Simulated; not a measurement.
# Dy2Cs2Se6Zn2, PBE: a self-consistent calculation at fixed positions

Program: an electronic-structure code (development build), plane waves with its own PAW datasets. The cell is strained, with displaced atoms. It was generated, and needn't be a real material.

## Input

Lengths are in Å, energies in eV and positions fractional. Keys for the starting density, mixing and convergence are left out.

```yaml
crystal:
  lattice:
    - [4.188506, -0.018513, -0.027357]
    - [2.129606, -7.991045, -0.044535]
    - [0.072298, -0.042703, -11.086523]
  atoms:
    - { symbol: Dy, position: [0.001859, 0.009771, 0.0052] }
    - { symbol: Dy, position: [0.961415, 0.000106, 0.488858] }
    - { symbol: Cs, position: [0.764478, 0.511611, 0.739134] }
    - { symbol: Cs, position: [0.262806, 0.474941, 0.252736] }
    - { symbol: Se, position: [0.415317, 0.234541, 0.943448] }
    - { symbol: Se, position: [0.615508, 0.759662, 0.452858] }
    - { symbol: Se, position: [0.608103, 0.752998, 0.06328] }
    - { symbol: Se, position: [0.388549, 0.250977, 0.558906] }
    - { symbol: Se, position: [0.042523, 0.89967, 0.749027] }
    - { symbol: Se, position: [0.933268, 0.114242, 0.251256] }
    - { symbol: Zn, position: [0.437184, 0.078406, 0.734839] }
    - { symbol: Zn, position: [0.505053, 0.918225, 0.244861] }
kpoints:
  mp_grid: { grid: [5, 3, 2], shift: [0.0, 0.0, 0.5] }
magnetization:
  spin_polarized: false
scf:
  occupations: { method: fermi_dirac }
  lower_state_search: "off"
hamiltonian:
  pseudopotentials: { kind: paw }
  xc: pbe
basis:
  ecutwfc: 420
```

## Result

- Free energy: -72013.3784 eV per cell, -6001.1149 eV per atom (its zero depends on the PAW datasets)
- Energy extrapolated to zero smearing: -72012.5759 eV per cell
- Valence electrons: 178
- k-points at the start of the run: 15
- Spin: not polarised

Electrons near each atom are the smooth valence density's integral over a sphere (radii in Å: Dy 1.40, Cs 1.40, Se 1.40, Zn 1.40). The spheres may overlap, only waves up to 11 Å⁻¹ are summed, and the values aren't ionic charges.

| Atom | Electrons |
|---|---|
| Dy 1 | 17.82 |
| Dy 2 | 17.83 |
| Cs 3 | 6.70 |
| Cs 4 | 6.70 |
| Se 5 | 15.03 |
| Se 6 | 15.03 |
| Se 7 | 15.03 |
| Se 8 | 15.05 |
| Se 9 | 15.08 |
| Se 10 | 15.12 |
| Zn 11 | 11.28 |
| Zn 12 | 11.23 |

Long-wave Fourier components of the smooth valence density, as its integral over the cell times exp(-iG·r), in electrons:

| h k l | d, Å | Re | Im |
|---|---|---|---|
| 0 0 1 | 11.086 | -2.06 | -1.53 |
| 0 1 0 | 7.981 | 67.6 | -2.54 |
| 0 1 1 | 6.501 | 11.6 | -1.78 |
| 0 1 -1 | 6.454 | -10.4 | -0.02 |
| 0 0 2 | 5.543 | 15.1 | -4.54 |
| 0 1 2 | 4.569 | 6.94 | 1.28 |
| 0 1 -2 | 4.536 | 3.98 | -0.12 |
| 1 1 0 | 4.060 | 1.48 | 1.20 |
| 1 0 0 | 4.042 | -5.22 | 3.66 |
| 0 2 0 | 3.991 | 3.82 | -1.64 |
| 1 1 1 | 3.830 | -15.2 | -7.27 |
| 1 0 1 | 3.811 | 13.9 | -2.75 |
| 1 1 -1 | 3.794 | 20.2 | -1.58 |
| 1 0 -1 | 3.785 | -14.7 | -2.65 |

This state isn't known to be the ground state.
